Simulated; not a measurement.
# TiOW4C4, r2SCAN +U: a self-consistent calculation at fixed positions

Program: an electronic-structure code (development build), plane waves with its own PAW datasets. The cell is a stack of two films. It was generated, and needn't be a real material.

## Input

Lengths are in Å, energies in eV and positions fractional. Keys for the starting density, mixing and convergence are left out.

```yaml
crystal:
  lattice:
    - [2.956243, -0.033584, -0.050697]
    - [1.507205, -2.589909, -0.000782]
    - [-0.251001, -0.140444, 14.641958]
  atoms:
    - { symbol: Ti, position: [0.222699, 0.219481, 0.127959], spin: -2.68 }
    - { symbol: O, position: [0.543241, 0.579955, 0.047211], spin: 0.6 }
    - { symbol: W, position: [0.764559, 0.018569, 0.353161], spin: -1.0 }
    - { symbol: W, position: [0.742016, 0.036471, 0.536156], spin: 1.0 }
    - { symbol: W, position: [0.779739, 0.056738, 0.729756], spin: -1.0 }
    - { symbol: W, position: [0.710128, 0.112504, 0.920686], spin: 1.0 }
    - { symbol: C, position: [0.419015, 0.761234, 0.249212], spin: 0.6 }
    - { symbol: C, position: [0.412918, 0.723364, 0.438873], spin: 0.6 }
    - { symbol: C, position: [0.434897, 0.755572, 0.631572], spin: 0.6 }
    - { symbol: C, position: [0.430428, 0.814017, 0.828249], spin: 0.6 }
kpoints:
  mp_grid: { grid: [7, 7, 2], shift: [0.0, 0.0, 0.0] }
magnetization:
  spin_polarized: true
scf:
  occupations: { method: fermi_dirac, width: 0.018 }
  lower_state_search: "off"
hamiltonian:
  pseudopotentials: { kind: paw }
  xc: r2scan
  hubbard:
    projectors: all-electron-ortho-atomic
    sites: [{ species: Ti, l: d, u_eff: 1.86 }]
basis:
  ecutwfc: 500
```

## Result

- Free energy: -45666.3760 eV per cell, -4566.6376 eV per atom (its zero depends on the PAW datasets)
- Valence electrons: 90
- Spin: collinear
- Total spin moment of the cell: about 0.0 μB

Electrons near each atom are the smooth valence density's integral over a sphere (radii in Å: Ti 1.40, O 0.95, W 1.40, C 1.06). The spheres may overlap, only waves up to 11 Å⁻¹ are summed, and the values aren't ionic charges. The spin moments are the program's own, from other spheres that don't overlap.

| Atom | Electrons | Spin moment, μB |
|---|---|---|
| Ti 1 | 11.20 | -0.53 |
| O 2 | 5.77 | 0.05 |
| W 3 | 12.95 | 0.03 |
| W 4 | 12.93 | 0.01 |
| W 5 | 12.84 | 0.00 |
| W 6 | 12.68 | 0.24 |
| C 7 | 3.74 | 0.12 |
| C 8 | 4.20 | 0.01 |
| C 9 | 4.06 | 0.01 |
| C 10 | 4.11 | -0.01 |

Eigenvalues of the Hubbard occupation matrices (spin up; spin down):

- Ti 1 3d: 0.14 0.14 0.16 0.18 0.26; 0.19 0.24 0.30 0.43 0.57

Long-wave Fourier components of the smooth valence density, as its integral over the cell times exp(-iG·r), in electrons:

| h k l | d, Å | Re | Im |
|---|---|---|---|
| 0 0 1 | 14.633 | -1.89 | 2.98 |
| 0 0 2 | 7.317 | 3.38 | 1.73 |
| 0 0 3 | 4.878 | 0.50 | -4.90 |
| 0 0 4 | 3.658 | -5.53 | -2.28 |
| 0 0 5 | 2.927 | -12.8 | 16.4 |
| 1 1 0 | 2.588 | 7.78 | 10.2 |
| 0 1 0 | 2.572 | 20.4 | -4.76 |
| 1 1 -1 | 2.557 | 3.13 | -14.0 |
| 0 1 1 | 2.542 | -8.36 | -1.00 |
| 1 1 1 | 2.539 | -8.79 | -1.56 |
| 1 0 0 | 2.537 | -9.60 | 14.5 |
| 0 1 -1 | 2.525 | -7.24 | -11.0 |
| 1 0 -1 | 2.516 | 6.75 | -6.94 |
| 1 0 1 | 2.483 | -11.5 | -7.32 |

This state isn't known to be the ground state.
